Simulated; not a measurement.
# F6BaPb, PBE: a self-consistent calculation at fixed positions

Program: an electronic-structure code (development build), plane waves with its own PAW datasets. The cell is disordered. It was generated, and needn't be a real material.

## Input

Lengths are in Å, energies in eV and positions fractional. Keys for the starting density, mixing and convergence are left out.

```yaml
crystal:
  lattice:
    - [5.389727, 0.441765, 0.497992]
    - [0.358788, 5.952427, 0.759213]
    - [1.064717, -0.838684, 4.274136]
  atoms:
    - { symbol: F, position: [0.326243, 0.423543, 0.881464] }
    - { symbol: F, position: [0.324725, 0.576013, 0.262306] }
    - { symbol: F, position: [0.738976, 0.885662, 0.314537] }
    - { symbol: F, position: [0.645056, 0.200801, 0.848612] }
    - { symbol: F, position: [0.538308, 0.899798, 0.732523] }
    - { symbol: F, position: [0.796098, 0.501962, 0.34144] }
    - { symbol: Ba, position: [0.188129, 0.096845, 0.371457] }
    - { symbol: Pb, position: [0.920833, 0.645511, 0.805169] }
kpoints:
  mp_grid: { grid: [4, 3, 4], shift: [0.0, 0.5, 0.0] }
magnetization:
  spin_polarized: false
scf:
  occupations: { method: fermi_dirac }
  lower_state_search: "off"
hamiltonian:
  pseudopotentials: { kind: paw }
  xc: pbe
basis:
  ecutwfc: 420
```

## Result

- Free energy: -22702.8507 eV per cell, -2837.8563 eV per atom (its zero depends on the PAW datasets)
- Energy extrapolated to zero smearing: -22702.7071 eV per cell
- Valence electrons: 66
- k-points at the start of the run: 26
- Spin: not polarised

Electrons near each atom are the smooth valence density's integral over a sphere (radii in Å: F 0.96, Ba 1.40, Pb 1.40). The spheres may overlap, only waves up to 11 Å⁻¹ are summed, and the values aren't ionic charges.

| Atom | Electrons |
|---|---|
| F 1 | 6.53 |
| F 2 | 6.54 |
| F 3 | 6.59 |
| F 4 | 6.53 |
| F 5 | 6.58 |
| F 6 | 6.61 |
| Ba 7 | 7.25 |
| Pb 8 | 11.68 |

Long-wave Fourier components of the smooth valence density, as the integral over the cell of the density times exp(-iG·r), in electrons:

| h k l | d, Å | Re | Im |
|---|---|---|---|
| 0 1 0 | 5.910 | -7.30 | 6.95 |
| 1 0 0 | 5.087 | -3.09 | 7.17 |
| 0 0 1 | 4.243 | 0.58 | 3.29 |
| 1 1 0 | 4.241 | -13.4 | 9.73 |
| 1 0 1 | 3.935 | -6.79 | -4.73 |
| 0 1 -1 | 3.629 | -6.69 | -4.44 |
| 1 -1 0 | 3.559 | -0.46 | -0.11 |
| 1 1 1 | 3.338 | -6.54 | 3.76 |
| 0 1 1 | 3.289 | -3.88 | -1.91 |
| 1 -1 1 | 3.217 | 3.54 | -9.73 |
| 0 2 0 | 2.955 | 8.84 | -3.04 |
| 1 0 -1 | 2.842 | -0.16 | 0.57 |
| 1 2 0 | 2.776 | -4.60 | -14.6 |
| 1 1 -1 | 2.747 | 9.79 | 17.7 |

This state isn't known to be the ground state.
